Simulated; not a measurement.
# NNi2Mg, HSE06: a self-consistent calculation at fixed positions

Program: an electronic-structure code (development build), plane waves with its own PAW datasets. The cell is a known structure type with other elements put in, then strained and with its atoms displaced. It was generated, and needn't be a real material.

## Input

Lengths are in Å, energies in eV and positions fractional. Keys for the starting density, mixing and convergence are left out.

```yaml
crystal:
  lattice:
    - [0.037711, 2.645507, 2.697849]
    - [2.684271, 0.046554, 2.689006]
    - [2.68709, 2.639482, 0.043735]
  atoms:
    - { symbol: "N", position: [0.501901, 0.49869, 0.505008] }
    - { symbol: Ni, position: [0.249015, 0.217686, 0.277237], spin: 2.0 }
    - { symbol: Ni, position: [0.751499, 0.720796, 0.769063], spin: 2.0 }
    - { symbol: Mg, position: [0.978366, 0.009469, 0.002616] }
kpoints:
  mp_grid: { grid: [6, 6, 6], shift: [0, 0, 0] }
magnetization:
  spin_polarized: true
scf:
  occupations: { method: fermi_dirac }
hamiltonian:
  pseudopotentials: { kind: paw }
  xc: hse06
basis:
  ecutwfc: 420
```

## Result

- Free energy: -13979.0734 eV per cell, -3494.7683 eV per atom (its zero depends on the PAW datasets)
- Energy extrapolated to zero smearing: -13979.0536 eV per cell
- Valence electrons: 51
- k-points at the start of the run: 112
- Spin: collinear
- Total spin moment of the cell: about 1.4 μB

Electrons near each atom are the smooth valence density's integral over a sphere (radii in Å: N 1.02, Ni 1.38, Mg 1.40). The spheres may overlap, only waves up to 11 Å⁻¹ are summed, and the values aren't ionic charges. The spin moments are the program's own, from other spheres that don't overlap.

| Atom | Electrons | Spin moment, μB |
|---|---|---|
| N 1 | 4.65 | 0.33 |
| Ni 2 | 18.11 | 0.68 |
| Ni 3 | 18.10 | 0.67 |
| Mg 4 | 10.07 | -0.03 |

Long-wave Fourier components of the smooth valence density, as its integral over the cell times exp(-iG·r), in electrons:

| h k l | d, Å | Re | Im |
|---|---|---|---|
| 1 1 1 | 3.112 | 4.06 | 0.56 |
| 1 0 0 | 3.054 | 3.96 | 1.03 |
| 0 0 1 | 3.044 | 3.10 | 0.11 |
| 0 1 0 | 3.039 | 4.06 | -0.43 |
| 1 1 0 | 2.671 | -15.6 | -4.41 |
| 0 1 1 | 2.666 | -16.0 | -1.82 |
| 1 0 1 | 2.619 | -15.7 | 4.44 |
| 1 2 1 | 1.899 | 26.9 | 4.77 |
| 2 1 1 | 1.889 | 27.3 | 1.90 |
| 1 1 2 | 1.883 | 27.3 | -1.87 |
| 1 0 -1 | 1.875 | 26.8 | 3.73 |
| 1 -1 0 | 1.854 | 26.5 | -2.84 |
| 0 1 -1 | 1.852 | 25.7 | 6.42 |
| 2 2 1 | 1.624 | 3.79 | 0.72 |

This state isn't known to be the ground state.
